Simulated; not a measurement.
# Se4SiP, r2SCAN: a self-consistent calculation at fixed positions

Program: an electronic-structure code (development build), plane waves with its own PAW datasets. The cell is a known structure type with other elements put in, at an estimated volume. It was generated, and needn't be a real material.

## Input

Lengths are in Å, energies in eV and positions fractional. Keys for the starting density, mixing and convergence are left out.

```yaml
crystal:
  lattice:
    - [0.0, 5.648762, 0.0]
    - [6.025346, 0.0, 0.0]
    - [3.012673, 2.824381, -4.863315]
  atoms:
    - { symbol: Se, position: [0.405, 0.315, 0.77] }
    - { symbol: Se, position: [0.825, 0.915, 0.77] }
    - { symbol: Se, position: [0.595, 0.085, 0.23] }
    - { symbol: Se, position: [0.175, 0.685, 0.23] }
    - { symbol: Si, position: [0.5, 0.0, 0.0] }
    - { symbol: P, position: [0.0, 0.0, 0.0] }
kpoints:
  mp_grid: { grid: [4, 4, 4], shift: [0.0, 0.0, 0.5] }
magnetization:
  spin_polarized: false
scf:
  occupations: { method: cold, width: 0.0987 }
  lower_state_search: "off"
hamiltonian:
  pseudopotentials: { kind: paw }
  xc: r2scan
basis:
  ecutwfc: 500
```

## Result

- Free energy: -23309.0676 eV per cell, -3884.8446 eV per atom (its zero depends on the PAW datasets)
- Energy extrapolated to zero smearing: -23309.0687 eV per cell
- Valence electrons: 73
- k-points at the start of the run: 17
- Spin: not polarised

Electrons near each atom are the smooth valence density's integral over a sphere (radii in Å: Se 1.40, Si 1.40, P 1.39). The spheres may overlap, only waves up to 11 Å⁻¹ are summed, and the values aren't ionic charges.

| Atom | Electrons |
|---|---|
| Se 1 | 15.35 |
| Se 2 | 15.35 |
| Se 3 | 15.35 |
| Se 4 | 15.35 |
| Si 5 | 5.32 |
| P 6 | 4.68 |

Long-wave Fourier components of the smooth valence density, as its integral over the cell times exp(-iG·r), in electrons:

| h k l | d, Å | Re | Im |
|---|---|---|---|
| 0 1 0 | 5.122 | 18.6 | 0.00 |
| 0 1 1 | 5.122 | 18.6 | 0.00 |
| 1 0 0 | 4.885 | -9.34 | 0.00 |
| 1 0 1 | 4.885 | -9.34 | 0.00 |
| 0 0 1 | 4.863 | 12.5 | 0.00 |
| 1 1 1 | 4.121 | -3.25 | 0.00 |
| 1 -1 0 | 4.121 | -3.25 | 0.00 |
| 1 1 0 | 3.144 | 0.15 | 41.0 |
| 1 1 2 | 3.144 | 0.15 | -41.0 |
| 1 -1 1 | 3.144 | 0.15 | 41.0 |
| 1 -1 -1 | 3.144 | 0.15 | -41.0 |
| 0 2 1 | 3.013 | -32.3 | 0.00 |
| 0 1 2 | 2.855 | -5.02 | 0.00 |
| 0 1 -1 | 2.855 | -5.02 | 0.00 |

This state isn't known to be the ground state.
